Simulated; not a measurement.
# Mg, r2SCAN: a self-consistent calculation at fixed positions

Program: an electronic-structure code (development build), plane waves with its own PAW datasets. The system is an isolated atom, molecule or cluster in a periodic box.

## Input

Lengths are in Å, energies in eV and positions fractional. Keys for the starting density, mixing and convergence are left out.

```yaml
crystal:
  lattice:
    - [10.408669, 0.0, 0.0]
    - [0.0, 8.524724, 0.0]
    - [0.0, 0.0, 11.303569]
  atoms:
    - { symbol: Mg, position: [0.623335, 0.199672, 0.906348] }
kpoints:
  mp_grid: { grid: [1, 1, 1], shift: [0.0, 0.0, 0.0] }
magnetization:
  spin_polarized: false
scf:
  occupations: { method: fermi_dirac }
  lower_state_search: "off"
hamiltonian:
  pseudopotentials: { kind: paw }
  xc: r2scan
basis:
  ecutwfc: 500
```

## Result

- Free energy: -1924.7106 eV per cell, -1924.7106 eV per atom (its zero depends on the PAW datasets)
- Energy extrapolated to zero smearing: -1924.7106 eV per cell
- Valence electrons: 10
- k-points at the start of the run: 1
- Spin: not polarised

Electrons near each atom are the smooth valence density's integral over a sphere (radii in Å: Mg 1.40). The spheres may overlap, only waves up to 11 Å⁻¹ are summed, and the values aren't ionic charges.

| Atom | Electrons |
|---|---|
| Mg 1 | 8.68 |

Long-wave Fourier components of the smooth valence density, as its integral over the cell times exp(-iG·r), in electrons:

| h k l | d, Å | Re | Im |
|---|---|---|---|
| 0 0 1 | 11.304 | 7.99 | 5.33 |
| 1 0 0 | 10.409 | -6.82 | 6.68 |
| 0 1 0 | 8.525 | 2.90 | -8.87 |
| 1 0 1 | 7.657 | -9.05 | 1.71 |
| 1 0 -1 | 7.657 | -1.90 | 9.01 |
| 0 1 1 | 6.806 | 7.10 | -5.58 |
| 0 1 -1 | 6.806 | -2.43 | -8.70 |
| 1 1 0 | 6.595 | 3.97 | 8.05 |
| 1 -1 0 | 6.595 | -7.96 | -4.14 |
| 1 1 1 | 5.696 | -1.13 | 8.64 |
| 1 1 -1 | 5.696 | 7.55 | 4.36 |
| 1 -1 1 | 5.696 | -4.20 | -7.63 |
| 1 -1 -1 | 5.696 | -8.66 | 0.95 |
| 0 0 2 | 5.652 | 3.34 | 8.04 |

This state isn't known to be the ground state.
